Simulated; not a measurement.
# Re2O4, r2SCAN +U with spin-orbit coupling: a self-consistent calculation at fixed positions

Program: an electronic-structure code (development build), plane waves with its own PAW datasets. The cell is a known structure type with other elements put in, at an estimated volume. It was generated, and needn't be a real material.

## Input

Lengths are in Å, energies in eV and positions fractional. Keys for the starting density, mixing and convergence are left out.

```yaml
crystal:
  lattice:
    - [4.56765201, 0.0, 0.0]
    - [0.0, 4.56765201, 0.0]
    - [0.0, 0.0, 3.00255371]
  atoms:
    - { symbol: Re, position: [0.0, 0.0, 0.0] }
    - { symbol: Re, position: [0.5, 0.5, 0.5] }
    - { symbol: O, position: [0.304, 0.304, 0.0] }
    - { symbol: O, position: [0.696, 0.696, 0.0] }
    - { symbol: O, position: [0.804, 0.196, 0.5] }
    - { symbol: O, position: [0.196, 0.804, 0.5] }
kpoints:
  mp_grid: { grid: [4, 4, 6], shift: [0.0, 0.0, 0.0] }
magnetization:
  noncollinear: true
  spin_orbit: true
scf:
  occupations: { method: fermi_dirac }
hamiltonian:
  pseudopotentials: { kind: paw_fr }
  xc: r2scan
  hubbard:
    projectors: all-electron-ortho-atomic
    sites: [{ species: Re, l: d, u: 4.56, j: 0.61 }]
basis:
  ecutwfc: 500
```

## Result

- Free energy: -23976.3552 eV per cell, -3996.0592 eV per atom (its zero depends on the PAW datasets)
- Energy extrapolated to zero smearing: -23976.3058 eV per cell
- Valence electrons: 54
- k-points at the start of the run: 24
- Spin: spinor wavefunctions, with every site's spin moment under 0.01 μB

Electrons near each atom are the smooth valence density's integral over a sphere (radii in Å: Re 1.40, O 0.95). The spheres may overlap, only waves up to 11 Å⁻¹ are summed, and the values aren't ionic charges.

| Atom | Electrons |
|---|---|
| Re 1 | 14.46 |
| Re 2 | 14.46 |
| O 3 | 5.92 |
| O 4 | 5.92 |
| O 5 | 5.92 |
| O 6 | 5.92 |

Eigenvalues of the Hubbard occupation matrices (spin and orbital together):

- Re 1 5d: 0.23 0.23 0.33 0.33 0.35 0.35 0.69 0.69 0.93 0.93
- Re 2 5d: 0.23 0.23 0.33 0.33 0.35 0.35 0.69 0.69 0.93 0.93

Long-wave Fourier components of the smooth valence density, as its integral over the cell times exp(-iG·r), in electrons:

| h k l | d, Å | Re | Im |
|---|---|---|---|
| 1 1 0 | 3.230 | 19.4 | 0.00 |
| 1 -1 0 | 3.230 | 19.4 | 0.00 |
| 0 1 1 | 2.509 | 8.04 | 0.00 |
| 0 1 -1 | 2.509 | 8.04 | 0.00 |
| 1 0 1 | 2.509 | 8.04 | 0.00 |
| 1 0 -1 | 2.509 | 8.04 | 0.00 |
| 0 2 0 | 2.284 | 0.51 | 0.00 |
| 2 0 0 | 2.284 | 0.51 | 0.00 |
| 1 1 1 | 2.199 | -12.1 | 0.00 |
| 1 1 -1 | 2.199 | -12.1 | 0.00 |
| 1 -1 1 | 2.199 | 12.1 | 0.00 |
| 1 -1 -1 | 2.199 | 12.1 | 0.00 |
| 1 2 0 | 2.043 | 7.56 | 0.00 |
| 1 -2 0 | 2.043 | -7.56 | 0.00 |

A later search on this cell and these settings reached a state 478 meV per atom lower, so the state above isn't the ground state.
